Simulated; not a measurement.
# S2TlCo2, r2SCAN with spin-orbit coupling: a self-consistent calculation at fixed positions

Program: an electronic-structure code (development build), plane waves with its own PAW datasets. The cell is strained, with displaced atoms. It was generated, and needn't be a real material.

## Input

Lengths are in Å, energies in eV and positions fractional. Keys for the starting density, mixing and convergence are left out.

```yaml
crystal:
  lattice:
    - [-0.005668, 3.589908, 0.048807]
    - [3.800926, -0.005668, 0.04477]
    - [1.820105, 1.707605, -6.258648]
  atoms:
    - { symbol: S, position: [0.338473, 0.383853, 0.337751] }
    - { symbol: S, position: [0.628177, 0.61297, 0.708757] }
    - { symbol: Tl, position: [0.898702, 0.983322, 0.021735] }
    - { symbol: Co, position: [0.779678, 0.278487, 0.512017], spin: 3, spin_axis: [-0.00158, 0.99991, 0.01359] }
    - { symbol: Co, position: [0.312133, 0.735314, 0.511885], spin: 3, spin_axis: [-0.00158, 0.99991, 0.01359] }
kpoints:
  mp_grid: { grid: [5, 5, 3], shift: [0.5, 0.0, 0.0] }
magnetization:
  noncollinear: true
  spin_orbit: true
scf:
  occupations: { method: fermi_dirac }
hamiltonian:
  pseudopotentials: { kind: paw_fr }
  xc: r2scan
basis:
  ecutwfc: 500
```

## Result

- Free energy: -23497.4052 eV per cell, -4699.4810 eV per atom (its zero depends on the PAW datasets)
- Energy extrapolated to zero smearing: -23497.3573 eV per cell
- Valence electrons: 59
- k-points at the start of the run: 75
- Spin: spinor wavefunctions
- Total spin moment of the cell: about (0.0, 1.9, 0.0) μB

Electrons near each atom are the smooth valence density's integral over a sphere (radii in Å: S 1.32, Tl 1.40, Co 1.39). The spheres may overlap, only waves up to 11 Å⁻¹ are summed, and the values aren't ionic charges. The spin moments are the program's own, under a smooth weight round each atom that overlaps its neighbours', so an atom can show some of a neighbour's spin and they needn't add up to the total.

| Atom | Electrons | Spin moment (x, y, z), μB |
|---|---|---|
| S 1 | 6.01 | 0.00, 0.10, 0.00 |
| S 2 | 5.97 | 0.00, 0.11, 0.00 |
| Tl 3 | 11.22 | 0.00, 0.01, 0.00 |
| Co 4 | 17.51 | 0.00, 0.89, 0.01 |
| Co 5 | 17.68 | 0.00, 0.76, 0.01 |

Long-wave Fourier components of the smooth valence density, as the integral over the cell of the density times exp(-iG·r), in electrons:

| h k l | d, Å | Re | Im |
|---|---|---|---|
| 0 0 1 | 6.302 | -24.4 | 1.44 |
| 0 1 0 | 3.663 | -0.72 | 0.99 |
| 0 1 1 | 3.614 | 9.86 | -0.43 |
| 1 0 0 | 3.477 | -0.21 | 5.09 |
| 1 0 1 | 3.427 | 6.41 | 2.90 |
| 0 0 2 | 3.151 | 28.8 | -4.70 |
| 0 1 -1 | 2.853 | 14.0 | 2.32 |
| 0 1 2 | 2.785 | 7.32 | -1.67 |
| 1 0 -1 | 2.766 | 11.1 | 4.93 |
| 1 0 2 | 2.693 | 7.59 | 2.42 |
| 1 -1 0 | 2.614 | -13.0 | 8.92 |
| 1 1 1 | 2.605 | -12.9 | 12.5 |
| 1 1 0 | 2.438 | 24.9 | -3.73 |
| 1 -1 -1 | 2.417 | 23.7 | -0.88 |

This state isn't known to be the ground state.
